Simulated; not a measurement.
# Br4Be2, PBE: a self-consistent calculation at fixed positions

Program: an electronic-structure code (development build), plane waves with its own PAW datasets. The cell is a known structure type with other elements put in, at an estimated volume. It was generated, and needn't be a real material.

## Input

Lengths are in Å, energies in eV and positions fractional. Keys for the starting density, mixing and convergence are left out.

```yaml
crystal:
  lattice:
    - [0.0, 0.0, 5.484243]
    - [5.545097, 0.0, 0.0]
    - [2.772549, 5.144822, -2.742122]
  atoms:
    - { symbol: Br, position: [0.11171, 0.09529, 0.22342] }
    - { symbol: Br, position: [0.88829, 0.90471, 0.77658] }
    - { symbol: Br, position: [0.38829, 0.31871, 0.77658] }
    - { symbol: Br, position: [0.61171, 0.68129, 0.22342] }
    - { symbol: Be, position: [0.25, 0.0, 0.0] }
    - { symbol: Be, position: [0.75, 0.0, 0.0] }
kpoints:
  mp_grid: { grid: [4, 4, 4], shift: [0.0, 0.0, 0.5] }
magnetization:
  spin_polarized: false
scf:
  occupations: { method: fermi_dirac }
  lower_state_search: "off"
hamiltonian:
  pseudopotentials: { kind: paw }
  xc: pbe
basis:
  ecutwfc: 420
```

## Result

- Free energy: -11324.1961 eV per cell, -1887.3660 eV per atom (its zero depends on the PAW datasets)
- Energy extrapolated to zero smearing: -11324.1961 eV per cell
- Valence electrons: 32
- k-points at the start of the run: 17
- Spin: not polarised

Electrons near each atom are the smooth valence density's integral over a sphere (radii in Å: Br 1.40, Be 1.31). The spheres may overlap, only waves up to 11 Å⁻¹ are summed, and the values aren't ionic charges.

| Atom | Electrons |
|---|---|
| Br 1 | 6.22 |
| Br 2 | 6.22 |
| Br 3 | 6.22 |
| Br 4 | 6.22 |
| Be 5 | 2.52 |
| Be 6 | 2.52 |

Long-wave Fourier components of the smooth valence density, as its integral over the cell times exp(-iG·r), in electrons:

| h k l | d, Å | Re | Im |
|---|---|---|---|
| 0 0 1 | 5.145 | 5.96 | 0.00 |
| 0 1 0 | 4.881 | 6.40 | 0.00 |
| 0 1 1 | 4.881 | 6.40 | 0.00 |
| 1 1 1 | 3.108 | -11.6 | 0.00 |
| 1 1 -1 | 3.108 | 11.6 | 0.00 |
| 1 -1 0 | 3.108 | 11.6 | 0.00 |
| 1 -1 -2 | 3.108 | -11.6 | 0.00 |
| 0 1 2 | 2.917 | -0.63 | 0.00 |
| 0 1 -1 | 2.917 | -0.63 | 0.00 |
| 0 2 1 | 2.772 | -7.29 | 0.00 |
| 2 0 -1 | 2.742 | 8.89 | 0.00 |
| 0 0 2 | 2.572 | -6.85 | 0.00 |
| 0 2 0 | 2.441 | -0.58 | 0.00 |
| 0 2 2 | 2.441 | -0.58 | 0.00 |

This state isn't known to be the ground state.
